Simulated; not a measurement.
# YS2Li, PBE: a self-consistent calculation at fixed positions

Program: an electronic-structure code (development build), plane waves with its own PAW datasets. The cell is a known structure type with other elements put in, then strained and with its atoms displaced. It was generated, and needn't be a real material.

## Input

Lengths are in Å, energies in eV and positions fractional. Keys for the starting density, mixing and convergence are left out.

```yaml
crystal:
  lattice:
    - [3.661201, 0.008043, 0.027672]
    - [-1.823635, 3.132277, -0.040689]
    - [0.046274, -0.051852, 6.026463]
  atoms:
    - { symbol: "Y", position: [0.006641, 0.998529, 0.024271] }
    - { symbol: S, position: [0.345757, 0.581927, 0.251023] }
    - { symbol: S, position: [0.700035, 0.439864, 0.748301] }
    - { symbol: Li, position: [0.948677, 0.03857, 0.475607] }
kpoints:
  mp_grid: { grid: [6, 6, 3], shift: [0.0, 0.0, 0.5] }
magnetization:
  spin_polarized: false
scf:
  occupations: { method: fermi_dirac }
  lower_state_search: "off"
hamiltonian:
  pseudopotentials: { kind: paw }
  xc: pbe
basis:
  ecutwfc: 420
```

## Result

- Free energy: -5862.7003 eV per cell, -1465.6751 eV per atom (its zero depends on the PAW datasets)
- Energy extrapolated to zero smearing: -5862.7000 eV per cell
- Valence electrons: 26
- k-points at the start of the run: 56
- Spin: not polarised

Electrons near each atom are the smooth valence density's integral over a sphere (radii in Å: Y 1.40, S 1.32, Li 1.40). The spheres may overlap, only waves up to 11 Å⁻¹ are summed, and the values aren't ionic charges.

| Atom | Electrons |
|---|---|
| Y 1 | 9.34 |
| S 2 | 5.70 |
| S 3 | 5.48 |
| Li 4 | 3.02 |

Long-wave Fourier components of the smooth valence density, as the integral over the cell of the density times exp(-iG·r), in electrons:

| h k l | d, Å | Re | Im |
|---|---|---|---|
| 0 0 1 | 6.025 | 6.11 | -1.65 |
| 1 0 0 | 3.168 | 4.85 | 0.74 |
| 1 -1 0 | 3.155 | 7.32 | 0.77 |
| 0 1 0 | 3.136 | 2.09 | -0.04 |
| 0 0 2 | 3.013 | 1.36 | -1.06 |
| 1 -1 1 | 2.821 | 8.45 | -2.59 |
| 1 0 1 | 2.809 | -1.02 | -1.16 |
| 0 1 -1 | 2.801 | 1.13 | 1.63 |
| 1 0 -1 | 2.799 | 7.35 | -0.41 |
| 1 -1 -1 | 2.771 | -1.44 | 0.15 |
| 0 1 1 | 2.762 | 4.79 | -0.60 |
| 1 -1 2 | 2.203 | 4.28 | -0.08 |
| 0 1 -2 | 2.192 | 6.69 | 0.07 |
| 1 0 2 | 2.188 | 5.37 | -0.31 |

This state isn't known to be the ground state.
